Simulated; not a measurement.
# Cs2Au2Te2, PBEsol: a self-consistent calculation at fixed positions

Program: an electronic-structure code (development build), plane waves with its own PAW datasets. The cell is strained, with displaced atoms. It was generated, and needn't be a real material.

## Input

Lengths are in Å, energies in eV and positions fractional. Keys for the starting density, mixing and convergence are left out.

```yaml
crystal:
  lattice:
    - [6.16908, -0.136437, -0.023574]
    - [-0.117018, 5.346951, -0.0038]
    - [-0.027222, -0.005116, 7.374556]
  atoms:
    - { symbol: Cs, position: [0.2479, 0.497662, 0.719734] }
    - { symbol: Cs, position: [0.751558, 0.506638, 0.284706] }
    - { symbol: Au, position: [0.989548, 0.000616, 0.991225] }
    - { symbol: Au, position: [0.494519, 0.009097, 0.001265] }
    - { symbol: Te, position: [0.249262, 0.989966, 0.298949] }
    - { symbol: Te, position: [0.749749, 0.013258, 0.711614] }
kpoints:
  mp_grid: { grid: [3, 4, 3], shift: [0.5, 0.0, 0.0] }
magnetization:
  spin_polarized: false
scf:
  occupations: { method: fermi_dirac }
  lower_state_search: "off"
hamiltonian:
  pseudopotentials: { kind: paw }
  xc: pbesol
basis:
  ecutwfc: 420
```

## Result

- Free energy: -50992.5816 eV per cell, -8498.7636 eV per atom (its zero depends on the PAW datasets)
- Energy extrapolated to zero smearing: -50992.5816 eV per cell
- Valence electrons: 88
- k-points at the start of the run: 19
- Spin: not polarised

Electrons near each atom are the smooth valence density's integral over a sphere (radii in Å: Cs 1.40, Au 1.40, Te 1.40). The spheres may overlap, only waves up to 11 Å⁻¹ are summed, and the values aren't ionic charges.

| Atom | Electrons |
|---|---|
| Cs 1 | 6.68 |
| Cs 2 | 6.68 |
| Au 3 | 17.85 |
| Au 4 | 17.82 |
| Te 5 | 14.11 |
| Te 6 | 14.19 |

Long-wave Fourier components of the smooth valence density, as the integral over the cell of the density times exp(-iG·r), in electrons:

| h k l | d, Å | Re | Im |
|---|---|---|---|
| 0 0 1 | 7.374 | 24.1 | 1.11 |
| 1 0 0 | 6.165 | 0.17 | 0.51 |
| 0 1 0 | 5.343 | 46.7 | -1.09 |
| 1 0 -1 | 4.747 | 13.6 | 0.23 |
| 1 0 1 | 4.712 | -13.7 | 2.06 |
| 0 1 -1 | 4.330 | 23.3 | -1.79 |
| 0 1 1 | 4.323 | 27.3 | -0.07 |
| 1 -1 0 | 4.128 | -1.50 | -0.34 |
| 1 1 0 | 3.952 | 1.32 | 1.19 |
| 0 0 2 | 3.687 | 0.57 | 2.79 |
| 1 -1 -1 | 3.608 | 29.1 | 0.06 |
| 1 -1 1 | 3.596 | -28.3 | 0.95 |
| 1 1 -1 | 3.492 | 27.4 | 0.82 |
| 1 1 1 | 3.475 | -28.1 | 2.97 |

This state isn't known to be the ground state.
